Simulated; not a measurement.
# Sm2In4Rh2, a composed functional: a self-consistent calculation at fixed positions

Program: an electronic-structure code (development build), plane waves with its own PAW datasets. The cell is disordered. It was generated, and needn't be a real material.

## Input

Lengths are in Å, energies in eV and positions fractional. Keys for the starting density, mixing and convergence are left out.

```yaml
crystal:
  lattice:
    - [5.13067, -0.744996, -0.075819]
    - [-1.031766, 6.693084, -1.247631]
    - [-0.536302, -0.603053, 5.661412]
  atoms:
    - { symbol: Sm, position: [0.037527, 0.833082, 0.114687] }
    - { symbol: Sm, position: [0.429641, 0.653729, 0.73146] }
    - { symbol: In, position: [0.617465, 0.055463, 0.365933] }
    - { symbol: In, position: [0.034906, 0.25622, 0.068924] }
    - { symbol: In, position: [0.530145, 0.545981, 0.207412] }
    - { symbol: In, position: [0.131771, 0.159419, 0.60397] }
    - { symbol: Rh, position: [0.837264, 0.416602, 0.728399] }
    - { symbol: Rh, position: [0.492866, 0.121209, 0.933531] }
kpoints:
  mp_grid: { grid: [4, 3, 4], shift: [0.0, 0.5, 0.0] }
magnetization:
  spin_polarized: false
scf:
  occupations: { method: methfessel_paxton, width: 0.0252 }
  lower_state_search: "off"
hamiltonian:
  pseudopotentials: { kind: paw }
  xc: { exchange: { rpw86: 0.64, b88: 0.36 }, correlation: vwn5 }
basis:
  ecutwfc: 420
```

## Result

- Free energy: -52466.9329 eV per cell, -6558.3666 eV per atom (its zero depends on the PAW datasets)
- Energy extrapolated to zero smearing: -52466.9330 eV per cell
- Valence electrons: 118
- k-points at the start of the run: 26
- Spin: not polarised

Electrons near each atom are the smooth valence density's integral over a sphere (radii in Å: Sm 1.40, In 1.40, Rh 1.40). The spheres may overlap, only waves up to 11 Å⁻¹ are summed, and the values aren't ionic charges.

| Atom | Electrons |
|---|---|
| Sm 1 | 13.92 |
| Sm 2 | 13.84 |
| In 3 | 11.71 |
| In 4 | 11.75 |
| In 5 | 11.68 |
| In 6 | 11.78 |
| Rh 7 | 16.33 |
| Rh 8 | 16.33 |

Long-wave Fourier components of the smooth valence density, as its integral over the cell times exp(-iG·r), in electrons:

| h k l | d, Å | Re | Im |
|---|---|---|---|
| 0 1 0 | 6.279 | 2.30 | -16.7 |
| 0 0 1 | 5.417 | 16.5 | 8.38 |
| 0 1 -1 | 4.919 | -6.56 | 12.7 |
| 1 0 0 | 4.886 | -6.68 | 2.46 |
| 1 -1 0 | 4.653 | -4.15 | 0.01 |
| 1 0 -1 | 4.011 | -0.22 | -2.22 |
| 1 -1 1 | 3.629 | -3.13 | -23.7 |
| 0 1 1 | 3.591 | 10.4 | -11.8 |
| 1 -1 -1 | 3.438 | -1.31 | 1.15 |
| 1 1 0 | 3.365 | 4.93 | -14.6 |
| 1 0 1 | 3.338 | 2.78 | -4.12 |
| 1 1 -1 | 3.325 | -20.9 | 12.1 |
| 0 2 -1 | 3.173 | -15.5 | 7.85 |
| 1 -2 0 | 3.143 | -8.55 | -18.8 |

This state isn't known to be the ground state.
